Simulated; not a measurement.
# Eu2Sb2Au10, a composed functional: a self-consistent calculation at fixed positions

Program: an electronic-structure code (development build), plane waves with its own PAW datasets. The cell is a known structure type with other elements put in, then strained and with its atoms displaced. It was generated, and needn't be a real material.

## Input

Lengths are in Å, energies in eV and positions fractional. Keys for the starting density, mixing and convergence are left out.

```yaml
crystal:
  lattice:
    - [5.47134, 0.029017, -0.027108]
    - [-2.71054, 4.751096, 0.017766]
    - [-2.781504, 1.583754, 11.207076]
  atoms:
    - { symbol: Eu, position: [0.003549, 0.991443, 0.996209] }
    - { symbol: Eu, position: [0.509588, 0.493734, 0.50686] }
    - { symbol: Sb, position: [0.383884, 0.599423, 0.16943] }
    - { symbol: Sb, position: [0.59794, 0.353002, 0.833678] }
    - { symbol: Au, position: [0.1691, 0.838483, 0.499133] }
    - { symbol: Au, position: [0.846486, 0.172964, 0.497624] }
    - { symbol: Au, position: [0.693176, 0.270799, 0.099301] }
    - { symbol: Au, position: [0.300483, 0.70924, 0.899719] }
    - { symbol: Au, position: [0.428944, 0.062994, 0.300968] }
    - { symbol: Au, position: [0.928777, 0.082389, 0.287395] }
    - { symbol: Au, position: [0.951554, 0.584707, 0.273664] }
    - { symbol: Au, position: [0.071132, 0.404702, 0.710631] }
    - { symbol: Au, position: [0.053416, 0.947075, 0.705899] }
    - { symbol: Au, position: [0.579848, 0.935511, 0.697786] }
kpoints:
  mp_grid: { grid: [4, 4, 2], shift: [0.5, 0.5, 0.0] }
magnetization:
  spin_polarized: false
scf:
  occupations: { method: fermi_dirac }
  lower_state_search: "off"
hamiltonian:
  pseudopotentials: { kind: paw }
  xc: { exchange: { slater: 0.84, rpw86: 0.16 }, correlation: pbe }
basis:
  ecutwfc: 420
```

## Result

- Free energy: -158175.8462 eV per cell, -11298.2747 eV per atom (its zero depends on the PAW datasets)
- Energy extrapolated to zero smearing: -158174.8710 eV per cell
- Valence electrons: 254
- k-points at the start of the run: 16
- Spin: not polarised

Electrons near each atom are the smooth valence density's integral over a sphere (radii in Å: Eu 1.40, Sb 1.40, Au 1.40). The spheres may overlap, only waves up to 11 Å⁻¹ are summed, and the values aren't ionic charges.

| Atom | Electrons |
|---|---|
| Eu 1 | 14.60 |
| Eu 2 | 14.64 |
| Sb 3 | 12.96 |
| Sb 4 | 12.96 |
| Au 5 | 17.86 |
| Au 6 | 17.92 |
| Au 7 | 17.92 |
| Au 8 | 17.81 |
| Au 9 | 17.97 |
| Au 10 | 18.03 |
| Au 11 | 17.96 |
| Au 12 | 18.01 |
| Au 13 | 18.07 |
| Au 14 | 18.00 |

Long-wave Fourier components of the smooth valence density, as its integral over the cell times exp(-iG·r), in electrons:

| h k l | d, Å | Re | Im |
|---|---|---|---|
| 0 0 1 | 11.192 | -20.9 | 0.06 |
| 0 0 2 | 5.596 | -26.7 | -3.92 |
| 0 1 0 | 4.717 | 23.2 | -6.55 |
| 1 0 0 | 4.714 | 17.5 | -1.27 |
| 1 -1 -1 | 4.683 | 12.8 | -7.53 |
| 1 0 -1 | 4.595 | -25.2 | 0.63 |
| 0 1 1 | 4.587 | -24.6 | 3.60 |
| 1 -1 0 | 4.536 | -29.1 | 4.37 |
| 0 1 -1 | 4.141 | -2.27 | -0.97 |
| 1 -1 -2 | 4.133 | -2.38 | -2.18 |
| 1 0 1 | 4.131 | 1.45 | -1.12 |
| 1 0 -2 | 3.901 | -18.5 | 1.68 |
| 0 1 2 | 3.890 | -8.09 | 5.02 |
| 1 -1 1 | 3.846 | -13.9 | 4.10 |

This state isn't known to be the ground state.
